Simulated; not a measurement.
# Si2Sn5Co6, PBE: a self-consistent calculation at fixed positions

Program: an electronic-structure code (development build), plane waves with its own PAW datasets. The cell is a known structure type with other elements put in, then strained and with its atoms displaced. It was generated, and needn't be a real material.

## Input

Lengths are in Å, energies in eV and positions fractional. Keys for the starting density, mixing and convergence are left out.

```yaml
crystal:
  lattice:
    - [3.235464, 5.604475, -0.063128]
    - [-3.515222, 5.765993, -0.087742]
    - [0.02095, -0.074138, 5.601355]
  atoms:
    - { symbol: Si, position: [0.013591, 0.972676, 0.514442] }
    - { symbol: Sn, position: [0.997715, 0.585666, 0.00209] }
    - { symbol: Sn, position: [0.598844, 0.398043, 0.98878] }
    - { symbol: Sn, position: [0.407916, 0.012581, 0.022632] }
    - { symbol: Si, position: [0.999444, 0.004265, 0.998595] }
    - { symbol: Sn, position: [0.313558, 0.347837, 0.49441] }
    - { symbol: Sn, position: [0.638462, 0.664895, 0.514406] }
    - { symbol: Co, position: [0.258136, 0.752761, 0.225629] }
    - { symbol: Co, position: [0.744826, 0.007068, 0.74562] }
    - { symbol: Co, position: [0.999606, 0.279948, 0.277179] }
    - { symbol: Co, position: [0.24563, 0.767312, 0.736623] }
    - { symbol: Co, position: [0.724329, 0.024514, 0.249051] }
    - { symbol: Co, position: [0.975067, 0.268054, 0.752041] }
kpoints:
  mp_grid: { grid: [3, 3, 3], shift: [0.5, 0.5, 0.0] }
magnetization:
  spin_polarized: false
scf:
  occupations: { method: fermi_dirac }
  lower_state_search: "off"
hamiltonian:
  pseudopotentials: { kind: paw }
  xc: pbe
basis:
  ecutwfc: 420
```

## Result

- Free energy: -62149.6029 eV per cell, -4780.7387 eV per atom (its zero depends on the PAW datasets)
- Energy extrapolated to zero smearing: -62149.4701 eV per cell
- Valence electrons: 180
- k-points at the start of the run: 14
- Spin: not polarised

Electrons near each atom are the smooth valence density's integral over a sphere (radii in Å: Si 1.40, Sn 1.40, Co 1.39). The spheres may overlap, only waves up to 11 Å⁻¹ are summed, and the values aren't ionic charges.

| Atom | Electrons |
|---|---|
| Si 1 | 4.61 |
| Sn 2 | 12.28 |
| Sn 3 | 12.36 |
| Sn 4 | 12.36 |
| Si 5 | 4.56 |
| Sn 6 | 12.18 |
| Sn 7 | 12.17 |
| Co 8 | 17.03 |
| Co 9 | 17.03 |
| Co 10 | 16.80 |
| Co 11 | 17.20 |
| Co 12 | 16.94 |
| Co 13 | 16.97 |

Long-wave Fourier components of the smooth valence density, as its integral over the cell times exp(-iG·r), in electrons:

| h k l | d, Å | Re | Im |
|---|---|---|---|
| 0 1 0 | 5.926 | 13.4 | -3.82 |
| 1 0 0 | 5.680 | 13.5 | 0.80 |
| 1 1 0 | 5.679 | 15.8 | -2.50 |
| 0 0 1 | 5.600 | 9.76 | 0.30 |
| 0 1 -1 | 4.110 | 6.24 | 0.19 |
| 1 1 -1 | 4.041 | 1.51 | -2.81 |
| 0 1 1 | 4.032 | 2.26 | 1.33 |
| 1 0 -1 | 4.003 | 5.95 | -2.19 |
| 1 0 1 | 3.972 | -2.90 | 4.29 |
| 1 1 1 | 3.936 | 3.78 | 8.73 |
| 1 -1 0 | 3.372 | -29.5 | 34.9 |
| 1 2 0 | 3.372 | -9.68 | 43.5 |
| 2 1 0 | 3.235 | -19.5 | -33.1 |
| 0 2 0 | 2.963 | -14.7 | 5.96 |

This state isn't known to be the ground state.
